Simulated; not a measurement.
# W2Cd2O8, PBE: a self-consistent calculation at fixed positions

Program: an electronic-structure code (development build), plane waves with its own PAW datasets. The cell matches entry 1001751 of the Crystallography Open Database, at 0.986 times its volume per atom.

## Input

Lengths are in Å, energies in eV and positions fractional. Keys for the starting density, mixing and convergence are left out.

```yaml
crystal:
  lattice:
    - [5.005606, 0.0, 0.0]
    - [0.0, 5.832458, 0.0]
    - [-0.133817, 0.0, 5.046237]
  atoms:
    - { symbol: W, position: [0.0, 0.17847, 0.25] }
    - { symbol: W, position: [0.0, 0.82153, 0.75] }
    - { symbol: Cd, position: [0.5, 0.3027, 0.75] }
    - { symbol: Cd, position: [0.5, 0.6973, 0.25] }
    - { symbol: O, position: [0.242, 0.372, 0.384] }
    - { symbol: O, position: [0.758, 0.372, 0.116] }
    - { symbol: O, position: [0.758, 0.628, 0.616] }
    - { symbol: O, position: [0.242, 0.628, 0.884] }
    - { symbol: O, position: [0.202, 0.096, 0.951] }
    - { symbol: O, position: [0.798, 0.096, 0.549] }
    - { symbol: O, position: [0.798, 0.904, 0.049] }
    - { symbol: O, position: [0.202, 0.904, 0.451] }
kpoints:
  mp_grid: { grid: [4, 3, 4], shift: [0.0, 0.5, 0.0] }
magnetization:
  spin_polarized: false
scf:
  occupations: { method: fermi_dirac }
  lower_state_search: "off"
hamiltonian:
  pseudopotentials: { kind: paw }
  xc: pbe
basis:
  ecutwfc: 420
```

## Result

- Free energy: -41820.4926 eV per cell, -3485.0410 eV per atom (its zero depends on the PAW datasets)
- Energy extrapolated to zero smearing: -41820.4926 eV per cell
- Valence electrons: 116
- k-points at the start of the run: 20
- Spin: not polarised

Electrons near each atom are the smooth valence density's integral over a sphere (radii in Å: W 1.40, Cd 1.40, O 0.95). The spheres may overlap, only waves up to 11 Å⁻¹ are summed, and the values aren't ionic charges.

| Atom | Electrons |
|---|---|
| W 1 | 13.76 |
| W 2 | 13.76 |
| Cd 3 | 18.71 |
| Cd 4 | 18.71 |
| O 5 | 5.78 |
| O 6 | 5.78 |
| O 7 | 5.78 |
| O 8 | 5.78 |
| O 9 | 5.80 |
| O 10 | 5.80 |
| O 11 | 5.80 |
| O 12 | 5.80 |

Long-wave Fourier components of the smooth valence density, as its integral over the cell times exp(-iG·r), in electrons:

| h k l | d, Å | Re | Im |
|---|---|---|---|
| 0 1 0 | 5.832 | 1.25 | 0.00 |
| 1 0 0 | 5.004 | -5.22 | 0.00 |
| 0 1 1 | 3.816 | 6.77 | 0.00 |
| 0 1 -1 | 3.816 | -6.77 | 0.00 |
| 1 1 0 | 3.798 | 21.7 | 0.00 |
| 1 -1 0 | 3.798 | 21.7 | 0.00 |
| 1 1 -1 | 3.064 | 38.7 | 0.00 |
| 1 -1 -1 | 3.064 | -38.7 | 0.00 |
| 1 1 1 | 3.006 | -37.5 | 0.00 |
| 1 -1 1 | 3.006 | 37.5 | 0.00 |
| 0 2 0 | 2.916 | -23.9 | 0.00 |
| 0 2 1 | 2.525 | -8.69 | 0.00 |
| 0 2 -1 | 2.525 | 8.69 | 0.00 |
| 0 0 2 | 2.523 | -20.6 | 0.00 |

This state isn't known to be the ground state.
